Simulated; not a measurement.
# F12Tb4, r2SCAN +U: a self-consistent calculation at fixed positions

Program: an electronic-structure code (development build), plane waves with its own PAW datasets. The cell matches entry 1530594 of the Crystallography Open Database, at 0.990 times its volume per atom.

## Input

Lengths are in Å, energies in eV and positions fractional. Keys for the starting density, mixing and convergence are left out.

```yaml
crystal:
  lattice:
    - [6.491546, 0.0, 0.0]
    - [0.0, 6.92611, 0.0]
    - [0.0, 0.0, 4.369559]
  atoms:
    - { symbol: F, position: [0.522, 0.25, 0.584] }
    - { symbol: F, position: [0.978, 0.75, 0.084] }
    - { symbol: F, position: [0.022, 0.25, 0.916] }
    - { symbol: F, position: [0.478, 0.75, 0.416] }
    - { symbol: Tb, position: [0.368, 0.25, 0.061] }
    - { symbol: Tb, position: [0.132, 0.75, 0.561] }
    - { symbol: Tb, position: [0.868, 0.25, 0.439] }
    - { symbol: Tb, position: [0.632, 0.75, 0.939] }
    - { symbol: F, position: [0.165, 0.066, 0.384] }
    - { symbol: F, position: [0.335, 0.934, 0.884] }
    - { symbol: F, position: [0.665, 0.434, 0.116] }
    - { symbol: F, position: [0.835, 0.566, 0.616] }
    - { symbol: F, position: [0.835, 0.934, 0.616] }
    - { symbol: F, position: [0.665, 0.066, 0.116] }
    - { symbol: F, position: [0.335, 0.566, 0.884] }
    - { symbol: F, position: [0.165, 0.434, 0.384] }
kpoints:
  mp_grid: { grid: [3, 3, 4], shift: [0.0, 0.0, 0.5] }
magnetization:
  spin_polarized: false
scf:
  occupations: { method: fermi_dirac, width: 0.0294 }
hamiltonian:
  pseudopotentials: { kind: paw }
  xc: r2scan
  hubbard:
    projectors: all-electron-ortho-atomic
    sites: [{ species: Tb, l: f, u: 7.31, j: 0.79 }]
basis:
  ecutwfc: 500
```

## Result

- Free energy: -49560.1876 eV per cell, -3097.5117 eV per atom (its zero depends on the PAW datasets)
- Energy extrapolated to zero smearing: -49560.1876 eV per cell
- Valence electrons: 160
- k-points at the start of the run: 18 (the crystal's symmetry wasn't imposed)
- Spin: not polarised

Electrons near each atom are the smooth valence density's integral over a sphere (radii in Å: F 0.96, Tb 1.40). The spheres may overlap, only waves up to 11 Å⁻¹ are summed, and the values aren't ionic charges.

| Atom | Electrons |
|---|---|
| F 1 | 6.77 |
| F 2 | 6.77 |
| F 3 | 6.77 |
| F 4 | 6.77 |
| Tb 5 | 16.62 |
| Tb 6 | 16.62 |
| Tb 7 | 16.62 |
| Tb 8 | 16.62 |
| F 9 | 6.79 |
| F 10 | 6.79 |
| F 11 | 6.79 |
| F 12 | 6.79 |
| F 13 | 6.79 |
| F 14 | 6.79 |
| F 15 | 6.79 |
| F 16 | 6.79 |

Eigenvalues of the Hubbard occupation matrices (for one spin):

- Tb 5 4f: 0.01 0.01 0.01 1.00 1.00 1.00 1.00
- Tb 6 4f: 0.01 0.01 0.01 1.00 1.00 1.00 1.00
- Tb 7 4f: 0.01 0.01 0.01 1.00 1.00 1.00 1.00
- Tb 8 4f: 0.01 0.01 0.01 1.00 1.00 1.00 1.00

Long-wave Fourier components of the smooth valence density, as its integral over the cell times exp(-iG·r), in electrons:

| h k l | d, Å | Re | Im |
|---|---|---|---|
| 0 1 1 | 3.696 | -20.4 | 0.00 |
| 0 1 -1 | 3.696 | 20.4 | 0.00 |
| 1 0 1 | 3.625 | -30.2 | 0.00 |
| 1 0 -1 | 3.625 | -30.2 | 0.00 |
| 0 2 0 | 3.463 | -42.1 | 0.00 |
| 2 0 0 | 3.246 | -4.12 | 0.00 |
| 1 1 1 | 3.212 | -23.8 | 0.00 |
| 1 1 -1 | 3.212 | -23.8 | 0.00 |
| 1 -1 1 | 3.212 | 23.8 | 0.00 |
| 1 -1 -1 | 3.212 | 23.8 | 0.00 |
| 2 1 0 | 2.939 | 23.5 | 0.00 |
| 2 -1 0 | 2.939 | -23.5 | 0.00 |
| 2 0 1 | 2.606 | -5.80 | 0.00 |
| 2 0 -1 | 2.606 | 5.80 | 0.00 |

This state isn't known to be the ground state.
